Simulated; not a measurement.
# Ta8Mg2C6, a composed functional: a self-consistent calculation at fixed positions

Program: an electronic-structure code (development build), plane waves with its own PAW datasets. The cell is a known structure type with other elements put in, at an estimated volume. It was generated, and needn't be a real material.

## Input

Lengths are in Å, energies in eV and positions fractional. Keys for the starting density, mixing and convergence are left out.

```yaml
crystal:
  lattice:
    - [1.563707, 2.708419, 0.0]
    - [-1.563707, 2.708419, 0.0]
    - [0.0, 0.0, 24.228089]
  atoms:
    - { symbol: Ta, position: [0.3333, 0.3334, 0.0548] }
    - { symbol: Ta, position: [0.6666, 0.6667, 0.5548] }
    - { symbol: Ta, position: [0.3333, 0.3334, 0.4452] }
    - { symbol: Ta, position: [0.6667, 0.6667, 0.9452] }
    - { symbol: Ta, position: [0.0, 0.0, 0.15801] }
    - { symbol: Ta, position: [0.0, 0.0, 0.65801] }
    - { symbol: Ta, position: [0.0, 0.0, 0.34199] }
    - { symbol: Ta, position: [0.0, 0.0, 0.84199] }
    - { symbol: Mg, position: [0.3333, 0.3334, 0.25] }
    - { symbol: Mg, position: [0.6666, 0.6667, 0.75] }
    - { symbol: C, position: [0.6667, 0.6666, 0.1079] }
    - { symbol: C, position: [0.3334, 0.3333, 0.6079] }
    - { symbol: C, position: [0.6667, 0.6666, 0.3921] }
    - { symbol: C, position: [0.3333, 0.3333, 0.8921] }
    - { symbol: C, position: [0.0, 0.0, 0.0] }
    - { symbol: C, position: [0.0, 0.0, 0.5] }
kpoints:
  mp_grid: { grid: [7, 7, 1], shift: [0.0, 0.0, 0.0] }
magnetization:
  spin_polarized: false
scf:
  occupations: { method: gaussian, width: 0.1543 }
  lower_state_search: "off"
hamiltonian:
  pseudopotentials: { kind: paw }
  xc: { exchange: b88, correlation: pbe }
basis:
  ecutwfc: 420
```

## Result

- Free energy: -85117.4907 eV per cell, -5319.8432 eV per atom (its zero depends on the PAW datasets)
- Energy extrapolated to zero smearing: -85117.4725 eV per cell
- Valence electrons: 148
- k-points at the start of the run: 25
- Spin: not polarised

Electrons near each atom are the smooth valence density's integral over a sphere (radii in Å: Ta 1.40, Mg 1.40, C 1.06). The spheres may overlap, only waves up to 11 Å⁻¹ are summed, and the values aren't ionic charges.

| Atom | Electrons |
|---|---|
| Ta 1 | 11.61 |
| Ta 2 | 11.61 |
| Ta 3 | 11.61 |
| Ta 4 | 11.61 |
| Ta 5 | 11.46 |
| Ta 6 | 11.46 |
| Ta 7 | 11.46 |
| Ta 8 | 11.46 |
| Mg 9 | 9.32 |
| Mg 10 | 9.32 |
| C 11 | 4.14 |
| C 12 | 4.14 |
| C 13 | 4.14 |
| C 14 | 4.14 |
| C 15 | 4.06 |
| C 16 | 4.06 |

Long-wave Fourier components of the smooth valence density, as its integral over the cell times exp(-iG·r), in electrons:

| h k l | d, Å | Re | Im |
|---|---|---|---|
| 0 0 2 | 12.114 | 9.81 | 0.00 |
| 0 0 4 | 6.057 | -8.63 | 0.00 |
| 0 0 6 | 4.038 | -0.78 | 0.00 |
| 0 0 8 | 3.029 | -1.31 | 0.00 |
| 0 1 0 | 2.708 | 4.66 | 0.00 |
| 1 0 0 | 2.708 | 4.66 | 0.00 |
| 1 1 0 | 2.708 | 4.67 | 0.00 |
| 0 1 1 | 2.692 | -13.8 | 0.01 |
| 0 1 -1 | 2.692 | 13.8 | -0.01 |
| 1 0 1 | 2.692 | -13.8 | 0.00 |
| 1 0 -1 | 2.692 | 13.8 | 0.01 |
| 1 1 1 | 2.692 | 13.8 | 0.00 |
| 1 1 -1 | 2.692 | -13.8 | 0.00 |
| 0 1 2 | 2.643 | -7.48 | 0.00 |

This state isn't known to be the ground state.
